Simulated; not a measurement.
# BrI2NLi6, r2SCAN: a self-consistent calculation at fixed positions

Program: an electronic-structure code (development build), plane waves with its own PAW datasets. The cell is a slab in vacuum. It was generated, and needn't be a real material.

## Input

Lengths are in Å, energies in eV and positions fractional. Keys for the starting density, mixing and convergence are left out.

```yaml
crystal:
  lattice:
    - [6.4816, 0.0, 0.0]
    - [3.266754, -5.590646, 0.0]
    - [0.0, 0.0, 20.95752489]
  atoms:
    - { symbol: Br, position: [0.717679, 0.705674, 0.59441776] }
    - { symbol: I, position: [0.041439, 0.037965, 0.53339271] }
    - { symbol: I, position: [0.703288, 0.707903, 0.40558225] }
    - { symbol: "N", position: [0.386047, 0.386153, 0.4669083] }
    - { symbol: Li, position: [0.261716, 0.615006, 0.42739943] }
    - { symbol: Li, position: [0.604939, 0.250538, 0.42458079] }
    - { symbol: Li, position: [0.488631, 0.137923, 0.50925532] }
    - { symbol: Li, position: [0.125816, 0.517199, 0.51246953] }
    - { symbol: Li, position: [0.507051, 0.495066, 0.50856248] }
    - { symbol: Li, position: [0.250669, 0.257821, 0.42290838] }
kpoints:
  mp_grid: { grid: [3, 3, 1], shift: [0.5, 0.0, 0.0] }
magnetization:
  spin_polarized: false
scf:
  occupations: { method: fermi_dirac }
  lower_state_search: "off"
hamiltonian:
  pseudopotentials: { kind: paw }
  xc: r2scan
efield:
  axis: 3
  dipole_correction: true
basis:
  ecutwfc: 500
```

## Result

- Free energy: -19469.8927 eV per cell, -1946.9893 eV per atom (its zero depends on the PAW datasets)
- Energy extrapolated to zero smearing: -19469.8926 eV per cell
- Valence electrons: 64
- k-points at the start of the run: 5
- Spin: not polarised

Electrons near each atom are the smooth valence density's integral over a sphere (radii in Å: Br 1.40, I 1.40, N 1.02, Li 1.40). The spheres may overlap, only waves up to 11 Å⁻¹ are summed, and the values aren't ionic charges.

| Atom | Electrons |
|---|---|
| Br 1 | 6.06 |
| I 2 | 15.07 |
| I 3 | 15.11 |
| N 4 | 5.35 |
| Li 5 | 4.19 |
| Li 6 | 4.21 |
| Li 7 | 3.65 |
| Li 8 | 3.36 |
| Li 9 | 4.01 |
| Li 10 | 3.34 |

Long-wave Fourier components of the smooth valence density, as its integral over the cell times exp(-iG·r), in electrons:

| h k l | d, Å | Re | Im |
|---|---|---|---|
| 0 0 1 | 20.957 | -57.6 | -6.33 |
| 0 0 2 | 10.479 | 41.1 | 9.87 |
| 0 0 3 | 6.986 | -20.9 | -9.11 |
| 1 1 0 | 5.619 | -3.95 | -5.11 |
| 1 0 0 | 5.596 | -0.31 | 7.46 |
| 0 1 0 | 5.591 | -0.22 | 8.03 |
| 1 1 1 | 5.427 | 2.28 | 9.74 |
| 1 1 -1 | 5.427 | 0.22 | -2.58 |
| 1 0 1 | 5.407 | 2.84 | 1.69 |
| 1 0 -1 | 5.407 | -4.01 | -10.7 |
| 0 1 1 | 5.402 | 2.77 | 0.50 |
| 0 1 -1 | 5.402 | -4.09 | -10.6 |
| 0 0 4 | 5.239 | 3.63 | 4.34 |
| 1 1 2 | 4.952 | 2.91 | -10.3 |

This state isn't known to be the ground state.
